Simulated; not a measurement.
# NiMn3N, HSE06: a self-consistent calculation at fixed positions

Program: an electronic-structure code (development build), plane waves with its own PAW datasets. The cell matches entry 1009044 of the Crystallography Open Database, at 1.041 times its volume per atom.

## Input

Lengths are in Å, energies in eV and positions fractional. Keys for the starting density, mixing and convergence are left out.

```yaml
crystal:
  lattice:
    - [3.938433, 0.0, 0.0]
    - [0.0, 3.938433, 0.0]
    - [0.0, 0.0, 3.938433]
  atoms:
    - { symbol: Ni, position: [0.0, 0.0, 0.0], spin: 2.0 }
    - { symbol: Mn, position: [0.0, 0.5, 0.5], spin: -4.5 }
    - { symbol: Mn, position: [0.5, 0.0, 0.5], spin: 4.5 }
    - { symbol: Mn, position: [0.5, 0.5, 0.0], spin: -4.5 }
    - { symbol: "N", position: [0.5, 0.5, 0.5] }
kpoints:
  mp_grid: { grid: [5, 5, 5], shift: [0, 0, 0] }
magnetization:
  spin_polarized: true
scf:
  occupations: { method: gaussian, width: 0.2036 }
hamiltonian:
  pseudopotentials: { kind: paw }
  xc: hse06
basis:
  ecutwfc: 420
```

## Result

- Free energy: -17916.9081 eV per cell, -3583.3816 eV per atom (its zero depends on the PAW datasets)
- Energy extrapolated to zero smearing: -17916.8954 eV per cell
- Valence electrons: 68
- k-points at the start of the run: 18
- Spin: collinear
- Total spin moment of the cell: about -4.7 μB

Electrons near each atom are the smooth valence density's integral over a sphere (radii in Å: Ni 1.38, Mn 1.40, N 1.02). The spheres may overlap, only waves up to 11 Å⁻¹ are summed, and the values aren't ionic charges. The spin moments are the program's own, from other spheres that don't overlap.

| Atom | Electrons | Spin moment, μB |
|---|---|---|
| Ni 1 | 17.49 | -0.87 |
| Mn 2 | 14.70 | -3.47 |
| Mn 3 | 14.71 | 3.48 |
| Mn 4 | 14.70 | -3.47 |
| N 5 | 5.24 | 0.05 |

Long-wave Fourier components of the smooth valence density, as its integral over the cell times exp(-iG·r), in electrons:

| h k l | d, Å | Re | Im |
|---|---|---|---|
| 0 0 1 | 3.938 | -0.67 | 0.00 |
| 0 1 0 | 3.938 | -0.62 | 0.00 |
| 1 0 0 | 3.938 | -0.67 | 0.00 |
| 0 1 1 | 2.785 | 6.46 | 0.00 |
| 0 1 -1 | 2.785 | 6.46 | 0.00 |
| 1 0 1 | 2.785 | 6.40 | 0.00 |
| 1 0 -1 | 2.785 | 6.40 | 0.00 |
| 1 1 0 | 2.785 | 6.46 | 0.00 |
| 1 -1 0 | 2.785 | 6.46 | 0.00 |
| 1 1 1 | 2.274 | 34.3 | 0.00 |
| 1 1 -1 | 2.274 | 34.3 | 0.00 |
| 1 -1 1 | 2.274 | 34.3 | 0.00 |
| 1 -1 -1 | 2.274 | 34.3 | 0.00 |
| 0 0 2 | 1.969 | 34.7 | 0.00 |

This state isn't known to be the ground state.
